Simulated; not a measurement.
# PtO3, HSE06: a self-consistent calculation at fixed positions

Program: an electronic-structure code (development build), plane waves with its own PAW datasets. The system is an isolated atom, molecule or cluster in a periodic box.

## Input

Lengths are in Å, energies in eV and positions fractional. Keys for the starting density, mixing and convergence are left out.

```yaml
crystal:
  lattice:
    - [15.186181, 0.0, 0.0]
    - [0.0, 15.186181, 0.0]
    - [0.0, 0.0, 15.186181]
  atoms:
    - { symbol: Pt, position: [0.5, 0.5, 0.5] }
    - { symbol: O, position: [0.605776346, 0.5, 0.543454701] }
    - { symbol: O, position: [0.447111827, 0.591605003, 0.543454701] }
    - { symbol: O, position: [0.447111827, 0.408394997, 0.543454701] }
kpoints:
  mp_grid: { grid: [1, 1, 1], shift: [0, 0, 0] }
magnetization:
  spin_polarized: false
scf:
  occupations: { method: cold, width: 0.0159 }
hamiltonian:
  pseudopotentials: { kind: paw }
  xc: hse06
basis:
  ecutwfc: 420
```

## Result

- Free energy: -14214.5044 eV per cell, -3553.6261 eV per atom (its zero depends on the PAW datasets)
- Valence electrons: 36
- k-points at the start of the run: 1
- Spin: not polarised

Electrons near each atom are the smooth valence density's integral over a sphere (radii in Å: Pt 1.40, O 0.95). The spheres may overlap, only waves up to 11 Å⁻¹ are summed, and the values aren't ionic charges.

| Atom | Electrons |
|---|---|
| Pt 1 | 18.13 |
| O 2 | 5.62 |
| O 3 | 5.60 |
| O 4 | 5.60 |

Long-wave Fourier components of the smooth valence density, as its integral over the cell times exp(-iG·r), in electrons:

| h k l | d, Å | Re | Im |
|---|---|---|---|
| 0 0 1 | 15.186 | -34.7 | 4.96 |
| 0 1 0 | 15.186 | -33.4 | 0.00 |
| 1 0 0 | 15.186 | -33.4 | -0.20 |
| 0 1 1 | 10.738 | 32.1 | -4.36 |
| 0 1 -1 | 10.738 | 32.1 | 4.36 |
| 1 0 1 | 10.738 | 32.2 | -4.17 |
| 1 0 -1 | 10.738 | 32.1 | 4.55 |
| 1 1 0 | 10.738 | 30.9 | -0.44 |
| 1 -1 0 | 10.738 | 30.9 | -0.44 |
| 1 1 1 | 8.768 | -29.7 | 4.23 |
| 1 1 -1 | 8.768 | -29.9 | -3.39 |
| 1 -1 1 | 8.768 | -29.7 | 4.23 |
| 1 -1 -1 | 8.768 | -29.9 | -3.39 |
| 0 0 2 | 7.593 | 30.9 | -9.14 |

This state isn't known to be the ground state.
